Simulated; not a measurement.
# Sr2, PBE: a self-consistent calculation at fixed positions

Program: an electronic-structure code (development build), plane waves with its own PAW datasets. The system is an isolated atom, molecule or cluster in a periodic box.

## Input

Lengths are in Å, energies in eV and positions fractional. Keys for the starting density, mixing and convergence are left out.

```yaml
crystal:
  lattice:
    - [12.257878, 0.0, 0.0]
    - [0.0, 12.247741, 0.0]
    - [0.0, 0.0, 12.070177]
  atoms:
    - { symbol: Sr, position: [0.425808, 0.869374, 0.494456] }
    - { symbol: Sr, position: [0.700613, 0.636969, 0.448068] }
kpoints:
  mp_grid: { grid: [1, 1, 1], shift: [0.0, 0.0, 0.0] }
magnetization:
  spin_polarized: false
scf:
  occupations: { method: fermi_dirac }
  lower_state_search: "off"
hamiltonian:
  pseudopotentials: { kind: paw }
  xc: pbe
basis:
  ecutwfc: 420
```

## Result

- Free energy: -7085.3988 eV per cell, -3542.6994 eV per atom (its zero depends on the PAW datasets)
- Energy extrapolated to zero smearing: -7085.3928 eV per cell
- Valence electrons: 20
- k-points at the start of the run: 1
- Spin: not polarised

Electrons near each atom are the smooth valence density's integral over a sphere (radii in Å: Sr 1.40). The spheres may overlap, only waves up to 11 Å⁻¹ are summed, and the values aren't ionic charges.

| Atom | Electrons |
|---|---|
| Sr 1 | 7.88 |
| Sr 2 | 7.88 |

Long-wave Fourier components of the smooth valence density, as its integral over the cell times exp(-iG·r), in electrons:

| h k l | d, Å | Re | Im |
|---|---|---|---|
| 1 0 0 | 12.258 | -11.1 | 4.67 |
| 0 1 0 | 12.248 | 0.28 | 13.8 |
| 0 0 1 | 12.070 | -18.1 | -3.30 |
| 1 1 0 | 8.664 | -7.00 | -15.8 |
| 1 -1 0 | 8.664 | -0.14 | -0.35 |
| 1 0 1 | 8.601 | 12.8 | -2.82 |
| 1 0 -1 | 8.601 | 7.76 | -5.06 |
| 0 1 1 | 8.597 | 1.78 | -11.0 |
| 0 1 -1 | 8.597 | -2.88 | -14.2 |
| 1 1 1 | 7.038 | 3.84 | 15.9 |
| 1 1 -1 | 7.038 | 8.85 | 13.0 |
| 1 -1 1 | 7.038 | -0.40 | -2.01 |
| 1 -1 -1 | 7.038 | 1.42 | 2.28 |
| 2 0 0 | 6.129 | -1.65 | 1.67 |

This state isn't known to be the ground state.
